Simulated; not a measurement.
# Cu2O4Ag2, r2SCAN +U: a self-consistent calculation at fixed positions

Program: an electronic-structure code (development build), plane waves with its own PAW datasets. The cell matches entry 3000419 of the Crystallography Open Database, at 0.980 times its volume per atom.

## Input

Lengths are in Å, energies in eV and positions fractional. Keys for the starting density, mixing and convergence are left out.

```yaml
crystal:
  lattice:
    - [3.0181314, 0.0, 0.0]
    - [-1.5090657, 2.61377727, 0.0]
    - [0.0, 0.0, 12.3098844]
  atoms:
    - { symbol: Cu, position: [0.0, 0.0, 0.0], spin: 1.0 }
    - { symbol: Cu, position: [0.0, 0.0, 0.5], spin: 1.0 }
    - { symbol: O, position: [0.33333, 0.66667, 0.08333] }
    - { symbol: O, position: [0.66667, 0.33333, 0.58333] }
    - { symbol: O, position: [0.33333, 0.66667, 0.41667] }
    - { symbol: O, position: [0.66667, 0.33333, 0.91667] }
    - { symbol: Ag, position: [0.33333, 0.66667, 0.25] }
    - { symbol: Ag, position: [0.66667, 0.33333, 0.75] }
kpoints:
  mp_grid: { grid: [7, 7, 2], shift: [0.0, 0.0, 0.0] }
magnetization:
  spin_polarized: true
scf:
  occupations: { method: gaussian, width: 0.1743 }
hamiltonian:
  pseudopotentials: { kind: paw }
  xc: r2scan
  hubbard:
    projectors: all-electron-ortho-atomic
    sites: [{ species: Cu, l: d, u_eff: 6.36 }]
basis:
  ecutwfc: 500
```

## Result

- Free energy: -30734.8857 eV per cell, -3841.8607 eV per atom (its zero depends on the PAW datasets)
- Energy extrapolated to zero smearing: -30734.8816 eV per cell
- Valence electrons: 100
- k-points at the start of the run: 50 (the crystal's symmetry wasn't imposed)
- Spin: collinear
- Total spin moment of the cell: about 0.0 μB

Electrons near each atom are the smooth valence density's integral over a sphere (radii in Å: Cu 1.40, O 0.95, Ag 1.40). The spheres may overlap, only waves up to 11 Å⁻¹ are summed, and the values aren't ionic charges. The spin moments are the program's own, from other spheres that don't overlap.

| Atom | Electrons | Spin moment, μB |
|---|---|---|
| Cu 1 | 18.97 | 0.89 |
| Cu 2 | 18.97 | -0.89 |
| O 3 | 5.64 | 0.47 |
| O 4 | 5.64 | -0.47 |
| O 5 | 5.64 | -0.47 |
| O 6 | 5.64 | 0.47 |
| Ag 7 | 18.14 | 0.00 |
| Ag 8 | 18.14 | 0.00 |

Long-wave Fourier components of the smooth valence density, as the integral over the cell of the density times exp(-iG·r), in electrons:

| h k l | d, Å | Re | Im |
|---|---|---|---|
| 0 0 2 | 6.155 | 12.4 | 0.00 |
| 0 0 4 | 3.078 | 45.8 | 0.00 |
| 1 0 0 | 2.614 | 7.65 | 0.00 |
| 1 -1 0 | 2.614 | 7.65 | 0.00 |
| 0 1 0 | 2.614 | 7.65 | 0.00 |
| 1 0 1 | 2.557 | -25.9 | 0.00 |
| 1 0 -1 | 2.557 | 25.9 | 0.00 |
| 1 -1 1 | 2.557 | 25.9 | 0.00 |
| 1 -1 -1 | 2.557 | -25.9 | 0.00 |
| 0 1 1 | 2.557 | 25.9 | 0.00 |
| 0 1 -1 | 2.557 | -25.9 | 0.00 |
| 1 0 2 | 2.406 | 32.4 | 0.00 |
| 1 0 -2 | 2.406 | 32.4 | 0.00 |
| 1 -1 2 | 2.406 | 32.4 | 0.00 |

This state isn't known to be the ground state.
